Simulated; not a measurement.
# TlK2S2O8, r2SCAN: a self-consistent calculation at fixed positions

Program: an electronic-structure code (development build), plane waves with its own PAW datasets. The cell is a known structure type with other elements put in, then strained and with its atoms displaced. It was generated, and needn't be a real material.

## Input

Lengths are in Å, energies in eV and positions fractional. Keys for the starting density, mixing and convergence are left out.

```yaml
crystal:
  lattice:
    - [1.963924, -4.94682, -0.062946]
    - [-0.084032, 2.757227, -4.452918]
    - [5.173333, 4.811559, 0.114428]
  atoms:
    - { symbol: Tl, position: [0.022599, 0.018855, 0.994444] }
    - { symbol: K, position: [0.224153, 0.794935, 0.64026] }
    - { symbol: K, position: [0.811797, 0.232905, 0.371268] }
    - { symbol: S, position: [0.405624, 0.575972, 0.221902] }
    - { symbol: S, position: [0.57337, 0.399274, 0.784628] }
    - { symbol: O, position: [0.326287, 0.658116, 0.0047] }
    - { symbol: O, position: [0.676573, 0.385188, 0.986475] }
    - { symbol: O, position: [0.250292, 0.248229, 0.320637] }
    - { symbol: O, position: [0.779968, 0.755594, 0.305591] }
    - { symbol: O, position: [0.267418, 0.708333, 0.322677] }
    - { symbol: O, position: [0.73425, 0.726092, 0.68787] }
    - { symbol: O, position: [0.737825, 0.314599, 0.692917] }
    - { symbol: O, position: [0.262217, 0.279713, 0.672824] }
kpoints:
  mp_grid: { grid: [4, 4, 3], shift: [0.0, 0.0, 0.0] }
magnetization:
  spin_polarized: false
scf:
  occupations: { method: fermi_dirac }
  lower_state_search: "off"
hamiltonian:
  pseudopotentials: { kind: paw }
  xc: r2scan
basis:
  ecutwfc: 500
```

## Result

- Free energy: -20899.7736 eV per cell, -1607.6749 eV per atom (its zero depends on the PAW datasets)
- Energy extrapolated to zero smearing: -20899.7341 eV per cell
- Valence electrons: 91
- k-points at the start of the run: 26
- Spin: not polarised

Electrons near each atom are the smooth valence density's integral over a sphere (radii in Å: Tl 1.40, K 1.40, S 1.32, O 0.95). The spheres may overlap, only waves up to 11 Å⁻¹ are summed, and the values aren't ionic charges.

| Atom | Electrons |
|---|---|
| Tl 1 | 11.10 |
| K 2 | 8.00 |
| K 3 | 7.99 |
| S 4 | 8.74 |
| S 5 | 10.70 |
| O 6 | 6.05 |
| O 7 | 6.21 |
| O 8 | 5.86 |
| O 9 | 5.67 |
| O 10 | 5.75 |
| O 11 | 5.89 |
| O 12 | 5.89 |
| O 13 | 5.98 |

Long-wave Fourier components of the smooth valence density, as its integral over the cell times exp(-iG·r), in electrons:

| h k l | d, Å | Re | Im |
|---|---|---|---|
| 0 0 1 | 6.461 | 0.11 | 1.08 |
| 1 0 0 | 4.514 | 0.83 | -2.10 |
| 0 1 0 | 4.495 | -6.23 | -0.52 |
| 1 -1 -1 | 4.400 | -5.08 | -0.81 |
| 1 0 -1 | 4.215 | 5.62 | 2.60 |
| 1 -1 0 | 4.162 | 8.06 | -1.53 |
| 0 1 1 | 4.076 | 4.97 | -0.78 |
| 0 1 -1 | 3.396 | -2.26 | 1.79 |
| 1 0 1 | 3.337 | -3.10 | -2.16 |
| 1 -1 -2 | 3.270 | 0.47 | 1.52 |
| 0 0 2 | 3.231 | -8.25 | 1.39 |
| 1 0 -2 | 2.996 | 11.2 | -3.99 |
| 1 -1 1 | 2.992 | 16.3 | -1.00 |
| 0 1 2 | 2.901 | 12.0 | -0.60 |

This state isn't known to be the ground state.
